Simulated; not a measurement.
# As4Pa2, r2SCAN: a self-consistent calculation at fixed positions

Program: an electronic-structure code (development build), plane waves with its own PAW datasets. The cell matches entry 8000223 of the Crystallography Open Database, at 1.042 times its volume per atom.

## Input

Lengths are in Å, energies in eV and positions fractional. Keys for the starting density, mixing and convergence are left out.

```yaml
crystal:
  lattice:
    - [4.02262, 0.0, 0.0]
    - [0.0, 4.02262, 0.0]
    - [0.0, 0.0, 8.238869]
  atoms:
    - { symbol: As, position: [0.0, 0.5, 0.33] }
    - { symbol: As, position: [0.5, 0.0, 0.67] }
    - { symbol: As, position: [0.0, 0.0, 0.0] }
    - { symbol: As, position: [0.5, 0.5, 0.0] }
    - { symbol: Pa, position: [0.0, 0.5, 0.735] }
    - { symbol: Pa, position: [0.5, 0.0, 0.265] }
kpoints:
  mp_grid: { grid: [5, 5, 3], shift: [0.5, 0.5, 0.0] }
magnetization:
  spin_polarized: false
scf:
  occupations: { method: fermi_dirac }
  lower_state_search: "off"
hamiltonian:
  pseudopotentials: { kind: paw }
  xc: r2scan
basis:
  ecutwfc: 500
```

## Result

- Free energy: -46779.4561 eV per cell, -7796.5760 eV per atom (its zero depends on the PAW datasets)
- Energy extrapolated to zero smearing: -46779.4003 eV per cell
- Valence electrons: 86
- k-points at the start of the run: 12
- Spin: not polarised

Electrons near each atom are the smooth valence density's integral over a sphere (radii in Å: As 1.40, Pa 1.40). The spheres may overlap, only waves up to 11 Å⁻¹ are summed, and the values aren't ionic charges.

| Atom | Electrons |
|---|---|
| As 1 | 14.29 |
| As 2 | 14.29 |
| As 3 | 14.17 |
| As 4 | 14.17 |
| Pa 5 | 9.65 |
| Pa 6 | 9.65 |

Long-wave Fourier components of the smooth valence density, as its integral over the cell times exp(-iG·r), in electrons:

| h k l | d, Å | Re | Im |
|---|---|---|---|
| 0 0 1 | 8.239 | 12.5 | 0.00 |
| 0 0 2 | 4.119 | -3.33 | 0.00 |
| 0 1 1 | 3.615 | 0.00 | 7.48 |
| 0 1 -1 | 3.615 | 0.00 | -7.48 |
| 1 0 1 | 3.615 | 0.00 | -7.48 |
| 1 0 -1 | 3.615 | 0.00 | 7.48 |
| 0 1 2 | 2.878 | 0.00 | -15.2 |
| 0 1 -2 | 2.878 | 0.00 | 15.2 |
| 1 0 2 | 2.878 | 0.00 | 15.2 |
| 1 0 -2 | 2.878 | 0.00 | -15.2 |
| 1 1 0 | 2.844 | -8.29 | 0.00 |
| 1 -1 0 | 2.844 | -8.29 | 0.00 |
| 0 0 3 | 2.746 | 39.8 | 0.00 |
| 1 1 1 | 2.689 | 28.3 | 0.00 |

This state isn't known to be the ground state.
